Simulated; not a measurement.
# Ga3O7PrBa2, r2SCAN: a self-consistent calculation at fixed positions

Program: an electronic-structure code (development build), plane waves with its own PAW datasets. The cell is a slab in vacuum. It was generated, and needn't be a real material.

## Input

Lengths are in Å, energies in eV and positions fractional. Keys for the starting density, mixing and convergence are left out.

```yaml
crystal:
  lattice:
    - [4.010133, 0.0, 0.0]
    - [-0.009555, 12.902374, 0.0]
    - [0.0, 0.0, 14.306861]
  atoms:
    - { symbol: Ga, position: [0.978885, 0.968854, 0.07432] }
    - { symbol: O, position: [0.011839, 0.945409, 0.201055] }
    - { symbol: O, position: [0.470188, 0.318533, 0.173897] }
    - { symbol: O, position: [0.502554, 0.537671, 0.23181] }
    - { symbol: O, position: [0.969506, 0.361176, 0.033623] }
    - { symbol: O, position: [0.976782, 0.602956, 0.107627] }
    - { symbol: Pr, position: [0.486529, 0.476751, 0.054712] }
    - { symbol: Ba, position: [0.495864, 0.089944, 0.263557] }
    - { symbol: Ba, position: [0.502731, 0.760255, 0.157754] }
    - { symbol: Ga, position: [0.002217, 0.27933, 0.147896] }
    - { symbol: Ga, position: [0.989572, 0.56448, 0.238517] }
    - { symbol: O, position: [0.015645, 0.123679, 0.108586] }
    - { symbol: O, position: [0.008808, 0.824761, 0.015456] }
kpoints:
  mp_grid: { grid: [5, 2, 1], shift: [0.0, 0.0, 0.0] }
magnetization:
  spin_polarized: false
scf:
  occupations: { method: fermi_dirac, width: 0.0177 }
  lower_state_search: standard
hamiltonian:
  pseudopotentials: { kind: paw }
  xc: r2scan
basis:
  ecutwfc: 500
```

## Result

- Free energy: -34229.6975 eV per cell, -2633.0537 eV per atom (its zero depends on the PAW datasets)
- Energy extrapolated to zero smearing: -34229.6877 eV per cell
- Valence electrons: 114
- k-points at the start of the run: 6
- Spin: not polarised

Electrons near each atom are the smooth valence density's integral over a sphere (radii in Å: Ga 1.40, O 0.95, Pr 1.40, Ba 1.40). The spheres may overlap, only waves up to 11 Å⁻¹ are summed, and the values aren't ionic charges.

| Atom | Electrons |
|---|---|
| Ga 1 | 12.23 |
| O 2 | 5.62 |
| O 3 | 5.55 |
| O 4 | 5.58 |
| O 5 | 5.61 |
| O 6 | 5.62 |
| Pr 7 | 10.20 |
| Ba 8 | 7.29 |
| Ba 9 | 7.29 |
| Ga 10 | 12.14 |
| Ga 11 | 12.18 |
| O 12 | 5.55 |
| O 13 | 5.44 |

Long-wave Fourier components of the smooth valence density, as its integral over the cell times exp(-iG·r), in electrons:

| h k l | d, Å | Re | Im |
|---|---|---|---|
| 0 0 1 | 14.307 | 62.4 | -76.1 |
| 0 1 0 | 12.902 | -9.61 | -4.27 |
| 0 1 1 | 9.582 | -7.79 | 4.86 |
| 0 1 -1 | 9.582 | 0.35 | -10.1 |
| 0 0 2 | 7.153 | -11.1 | -59.9 |
| 0 2 0 | 6.451 | 16.4 | 2.04 |
| 0 1 2 | 6.256 | -1.08 | 3.90 |
| 0 1 -2 | 6.256 | 11.6 | -2.02 |
| 0 2 1 | 5.881 | -3.18 | 2.64 |
| 0 2 -1 | 5.881 | 13.6 | 24.8 |
| 0 2 2 | 4.791 | 3.89 | 20.5 |
| 0 2 -2 | 4.791 | -8.80 | 20.6 |
| 0 0 3 | 4.769 | -17.6 | -11.7 |
| 0 1 3 | 4.473 | -4.12 | -0.66 |

This state isn't known to be the ground state.
